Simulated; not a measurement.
# Tm2Cs2Se6Zn2, a composed functional: a self-consistent calculation at fixed positions

Program: an electronic-structure code (development build), plane waves with its own PAW datasets. The cell is a slab in vacuum. It was generated, and needn't be a real material.

## Input

Lengths are in Å, energies in eV and positions fractional. Keys for the starting density, mixing and convergence are left out.

```yaml
crystal:
  lattice:
    - [8.3342, 0.0, 0.0]
    - [0.199904, 10.841345, 0.0]
    - [0.0, 0.0, 20.49146522]
  atoms:
    - { symbol: Tm, position: [0.107956, 0.990362, 0.56255327] }
    - { symbol: Tm, position: [0.077191, 0.478225, 0.56629205] }
    - { symbol: Cs, position: [0.581733, 0.74046, 0.52004723] }
    - { symbol: Cs, position: [0.481135, 0.245181, 0.41480684] }
    - { symbol: Se, position: [0.259306, 0.928212, 0.44950947] }
    - { symbol: Se, position: [0.839956, 0.442302, 0.50016642] }
    - { symbol: Se, position: [0.824215, 0.0549, 0.50330719] }
    - { symbol: Se, position: [0.264476, 0.554625, 0.45070339] }
    - { symbol: Se, position: [0.013143, 0.733123, 0.58519316] }
    - { symbol: Se, position: [0.21325, 0.240676, 0.55915154] }
    - { symbol: Zn, position: [0.129237, 0.740947, 0.46165943] }
    - { symbol: Zn, position: [0.97248, 0.267116, 0.48635432] }
kpoints:
  mp_grid: { grid: [2, 2, 1], shift: [0.0, 0.0, 0.0] }
magnetization:
  spin_polarized: false
scf:
  occupations: { method: fermi_dirac }
hamiltonian:
  pseudopotentials: { kind: paw }
  xc: { exchange: r2scan, correlation: pbe }
efield:
  axis: 3
  dipole_correction: true
  amplitude: 0.022
basis:
  ecutwfc: 500
```

## Result

- Free energy: -76738.3662 eV per cell, -6394.8639 eV per atom (its zero depends on the PAW datasets)
- Energy extrapolated to zero smearing: -76737.9889 eV per cell
- Valence electrons: 184
- k-points at the start of the run: 4
- Spin: not polarised

Electrons near each atom are the smooth valence density's integral over a sphere (radii in Å: Tm 1.40, Cs 1.40, Se 1.40, Zn 1.40). The spheres may overlap, only waves up to 11 Å⁻¹ are summed, and the values aren't ionic charges.

| Atom | Electrons |
|---|---|
| Tm 1 | 20.74 |
| Tm 2 | 20.88 |
| Cs 3 | 6.69 |
| Cs 4 | 6.68 |
| Se 5 | 15.09 |
| Se 6 | 15.30 |
| Se 7 | 14.97 |
| Se 8 | 15.05 |
| Se 9 | 15.03 |
| Se 10 | 15.10 |
| Zn 11 | 11.23 |
| Zn 12 | 11.29 |

Long-wave Fourier components of the smooth valence density, as its integral over the cell times exp(-iG·r), in electrons:

| h k l | d, Å | Re | Im |
|---|---|---|---|
| 0 0 1 | 20.491 | -172 | 15.1 |
| 0 1 0 | 10.841 | -3.25 | -0.31 |
| 0 0 2 | 10.246 | 139 | -25.9 |
| 0 1 1 | 9.583 | 2.07 | 0.76 |
| 0 1 -1 | 9.583 | 3.67 | 1.64 |
| 1 0 0 | 8.333 | 72.0 | -46.9 |
| 1 0 1 | 7.719 | -64.6 | 65.4 |
| 1 0 -1 | 7.719 | -69.9 | 17.9 |
| 0 1 2 | 7.447 | -2.48 | -3.20 |
| 0 1 -2 | 7.447 | -1.28 | -4.04 |
| 0 0 3 | 6.830 | -93.2 | 29.7 |
| 1 1 0 | 6.666 | 6.86 | -1.00 |
| 1 -1 0 | 6.549 | -17.8 | -4.23 |
| 1 0 2 | 6.465 | 50.0 | -67.9 |

This state isn't known to be the ground state.
